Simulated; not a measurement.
# Ce4As4Rh4, PBE: a self-consistent calculation at fixed positions

Program: an electronic-structure code (development build), plane waves with its own PAW datasets. The cell is strained, with displaced atoms. It was generated, and needn't be a real material.

## Input

Lengths are in Å, energies in eV and positions fractional. Keys for the starting density, mixing and convergence are left out.

```yaml
crystal:
  lattice:
    - [7.597063, -0.058943, -0.055699]
    - [-0.0337, 4.276569, -0.013594]
    - [-0.054444, -0.02324, 7.237253]
  atoms:
    - { symbol: Ce, position: [0.97889, 0.215128, 0.727724] }
    - { symbol: Ce, position: [0.477051, 0.786086, 0.208778] }
    - { symbol: Ce, position: [0.49478, 0.292829, 0.739639] }
    - { symbol: Ce, position: [0.993487, 0.742066, 0.276707] }
    - { symbol: As, position: [0.243442, 0.229227, 0.087818] }
    - { symbol: As, position: [0.275436, 0.725714, 0.613387] }
    - { symbol: As, position: [0.724939, 0.210453, 0.41356] }
    - { symbol: As, position: [0.780437, 0.75868, 0.918069] }
    - { symbol: Rh, position: [0.283444, 0.229988, 0.409842] }
    - { symbol: Rh, position: [0.205962, 0.70167, 0.921751] }
    - { symbol: Rh, position: [0.757176, 0.287011, 0.071553] }
    - { symbol: Rh, position: [0.715377, 0.767417, 0.592204] }
kpoints:
  mp_grid: { grid: [3, 4, 3], shift: [0.0, 0.0, 0.5] }
magnetization:
  spin_polarized: false
scf:
  occupations: { method: fermi_dirac }
  lower_state_search: "off"
hamiltonian:
  pseudopotentials: { kind: paw }
  xc: pbe
basis:
  ecutwfc: 420
```

## Result

- Free energy: -71350.2553 eV per cell, -5945.8546 eV per atom (its zero depends on the PAW datasets)
- Energy extrapolated to zero smearing: -71350.0437 eV per cell
- Valence electrons: 176
- k-points at the start of the run: 19
- Spin: not polarised

Electrons near each atom are the smooth valence density's integral over a sphere (radii in Å: Ce 1.40, As 1.40, Rh 1.40). The spheres may overlap, only waves up to 11 Å⁻¹ are summed, and the values aren't ionic charges.

| Atom | Electrons |
|---|---|
| Ce 1 | 9.43 |
| Ce 2 | 9.45 |
| Ce 3 | 9.51 |
| Ce 4 | 9.37 |
| As 5 | 14.56 |
| As 6 | 14.51 |
| As 7 | 14.49 |
| As 8 | 14.58 |
| Rh 9 | 16.49 |
| Rh 10 | 16.59 |
| Rh 11 | 16.51 |
| Rh 12 | 16.58 |

Long-wave Fourier components of the smooth valence density, as its integral over the cell times exp(-iG·r), in electrons:

| h k l | d, Å | Re | Im |
|---|---|---|---|
| 1 0 0 | 7.596 | -2.86 | 0.28 |
| 0 0 1 | 7.237 | 1.97 | 2.57 |
| 1 0 -1 | 5.279 | 13.3 | -2.64 |
| 1 0 1 | 5.201 | 8.71 | 0.89 |
| 0 1 0 | 4.276 | 0.33 | 0.28 |
| 2 0 0 | 3.798 | -65.4 | 2.29 |
| 1 -1 0 | 3.752 | -0.63 | -0.30 |
| 1 1 0 | 3.701 | -0.23 | 8.61 |
| 0 1 -1 | 3.692 | 17.7 | 7.65 |
| 0 1 1 | 3.671 | -32.4 | -2.45 |
| 0 0 2 | 3.618 | 19.7 | -4.62 |
| 2 0 -1 | 3.384 | -5.73 | -1.07 |
| 2 0 1 | 3.342 | -1.01 | -1.35 |
| 1 -1 -1 | 3.333 | 2.87 | -7.39 |

This state isn't known to be the ground state.
